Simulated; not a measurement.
# Zr6In2, a composed functional: a self-consistent calculation at fixed positions

Program: an electronic-structure code (development build), plane waves with its own PAW datasets. The cell is strained, with displaced atoms. It was generated, and needn't be a real material.

## Input

Lengths are in Å, energies in eV and positions fractional. Keys for the starting density, mixing and convergence are left out.

```yaml
crystal:
  lattice:
    - [8.67727, -0.029931, -0.039548]
    - [-0.014966, 4.405181, 0.001643]
    - [-0.019774, 0.001643, 4.351707]
  atoms:
    - { symbol: Zr, position: [0.993187, 0.541992, 0.503683] }
    - { symbol: Zr, position: [0.4991, 0.494838, 0.503964] }
    - { symbol: Zr, position: [0.249932, 0.011713, 0.506585] }
    - { symbol: Zr, position: [0.750771, 0.999244, 0.517343] }
    - { symbol: Zr, position: [0.247526, 0.500547, 0.015249] }
    - { symbol: Zr, position: [0.748445, 0.49545, 0.988737] }
    - { symbol: In, position: [0.991634, 0.999159, 0.013965] }
    - { symbol: In, position: [0.508154, 0.99105, 0.983524] }
kpoints:
  mp_grid: { grid: [2, 4, 4], shift: [0.0, 0.5, 0.5] }
magnetization:
  spin_polarized: false
scf:
  occupations: { method: fermi_dirac }
  lower_state_search: "off"
hamiltonian:
  pseudopotentials: { kind: paw }
  xc:
    exchange: { pbe: { weight: 1.0, kappa: 0.604, mu: 0.1863 } }
    correlation: pbe
basis:
  ecutwfc: 420
```

## Result

- Free energy: -36091.9594 eV per cell, -4511.4949 eV per atom (its zero depends on the PAW datasets)
- Energy extrapolated to zero smearing: -36091.8432 eV per cell
- Valence electrons: 98
- k-points at the start of the run: 16
- Spin: not polarised

Electrons near each atom are the smooth valence density's integral over a sphere (radii in Å: Zr 1.40, In 1.40). The spheres may overlap, only waves up to 11 Å⁻¹ are summed, and the values aren't ionic charges.

| Atom | Electrons |
|---|---|
| Zr 1 | 10.20 |
| Zr 2 | 10.18 |
| Zr 3 | 10.15 |
| Zr 4 | 10.22 |
| Zr 5 | 10.15 |
| Zr 6 | 10.22 |
| In 7 | 11.78 |
| In 8 | 11.77 |

Long-wave Fourier components of the smooth valence density, as its integral over the cell times exp(-iG·r), in electrons:

| h k l | d, Å | Re | Im |
|---|---|---|---|
| 1 0 0 | 8.677 | 0.11 | 1.67 |
| 0 1 0 | 4.405 | 3.12 | 1.77 |
| 0 0 1 | 4.352 | 2.77 | 1.63 |
| 2 0 0 | 4.338 | 2.74 | 0.49 |
| 1 -1 0 | 3.939 | 0.77 | -1.13 |
| 1 1 0 | 3.917 | -0.19 | 2.53 |
| 1 0 -1 | 3.904 | 1.85 | 2.52 |
| 1 0 1 | 3.876 | -1.81 | -1.08 |
| 2 -1 0 | 3.102 | 3.66 | -2.64 |
| 0 1 1 | 3.097 | 3.16 | 0.23 |
| 0 1 -1 | 3.095 | 3.25 | -1.57 |
| 2 0 -1 | 3.086 | 3.16 | -0.57 |
| 2 1 0 | 3.080 | 3.46 | 2.24 |
| 2 0 1 | 3.058 | 3.41 | -1.28 |

This state isn't known to be the ground state.
